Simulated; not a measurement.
# Ta2N2, a composed functional: a self-consistent calculation at fixed positions

Program: an electronic-structure code (development build), plane waves with its own PAW datasets. The cell matches entry 9008876 of the Crystallography Open Database, at 1.021 times its volume per atom.

## Input

Lengths are in Å, energies in eV and positions fractional. Keys for the starting density, mixing and convergence are left out.

```yaml
crystal:
  lattice:
    - [3.070872, 0.0, 0.0]
    - [-1.535436, 2.659456, 0.0]
    - [0.0, 0.0, 4.973806]
  atoms:
    - { symbol: Ta, position: [0.33333, 0.66667, 0.0] }
    - { symbol: Ta, position: [0.66666, 0.33333, 0.5] }
    - { symbol: "N", position: [0.33333, 0.66667, 0.385] }
    - { symbol: "N", position: [0.66666, 0.33333, 0.885] }
kpoints:
  mp_grid: { grid: [7, 7, 4], shift: [0.0, 0.0, 0.0] }
magnetization:
  spin_polarized: false
scf:
  occupations: { method: methfessel_paxton, width: 0.0435 }
  lower_state_search: "off"
hamiltonian:
  pseudopotentials: { kind: paw }
  xc: { exchange: slater, correlation: pbe }
basis:
  ecutwfc: 420
```

## Result

- Free energy: -19931.6256 eV per cell, -4982.9064 eV per atom (its zero depends on the PAW datasets)
- Energy extrapolated to zero smearing: -19931.6257 eV per cell
- Valence electrons: 36
- k-points at the start of the run: 24
- Spin: not polarised

Electrons near each atom are the smooth valence density's integral over a sphere (radii in Å: Ta 1.40, N 1.02). The spheres may overlap, only waves up to 11 Å⁻¹ are summed, and the values aren't ionic charges.

| Atom | Electrons |
|---|---|
| Ta 1 | 12.92 |
| Ta 2 | 12.92 |
| N 3 | 5.64 |
| N 4 | 5.64 |

Long-wave Fourier components of the smooth valence density, as its integral over the cell times exp(-iG·r), in electrons:

| h k l | d, Å | Re | Im |
|---|---|---|---|
| 0 1 0 | 2.659 | -8.74 | 0.00 |
| 1 0 0 | 2.659 | -8.74 | 0.00 |
| 1 -1 0 | 2.659 | -8.74 | 0.00 |
| 0 0 2 | 2.487 | 11.1 | 5.64 |
| 0 1 1 | 2.345 | 3.08 | 4.70 |
| 0 1 -1 | 2.345 | -3.08 | 4.70 |
| 1 0 1 | 2.345 | -3.08 | -4.70 |
| 1 0 -1 | 2.345 | 3.08 | -4.70 |
| 1 -1 1 | 2.345 | 3.08 | 4.70 |
| 1 -1 -1 | 2.345 | -3.08 | 4.70 |
| 0 1 2 | 1.816 | -3.05 | -1.79 |
| 0 1 -2 | 1.816 | -3.05 | 1.79 |
| 1 0 2 | 1.816 | -3.05 | -1.79 |
| 1 0 -2 | 1.816 | -3.05 | 1.79 |

This state isn't known to be the ground state.
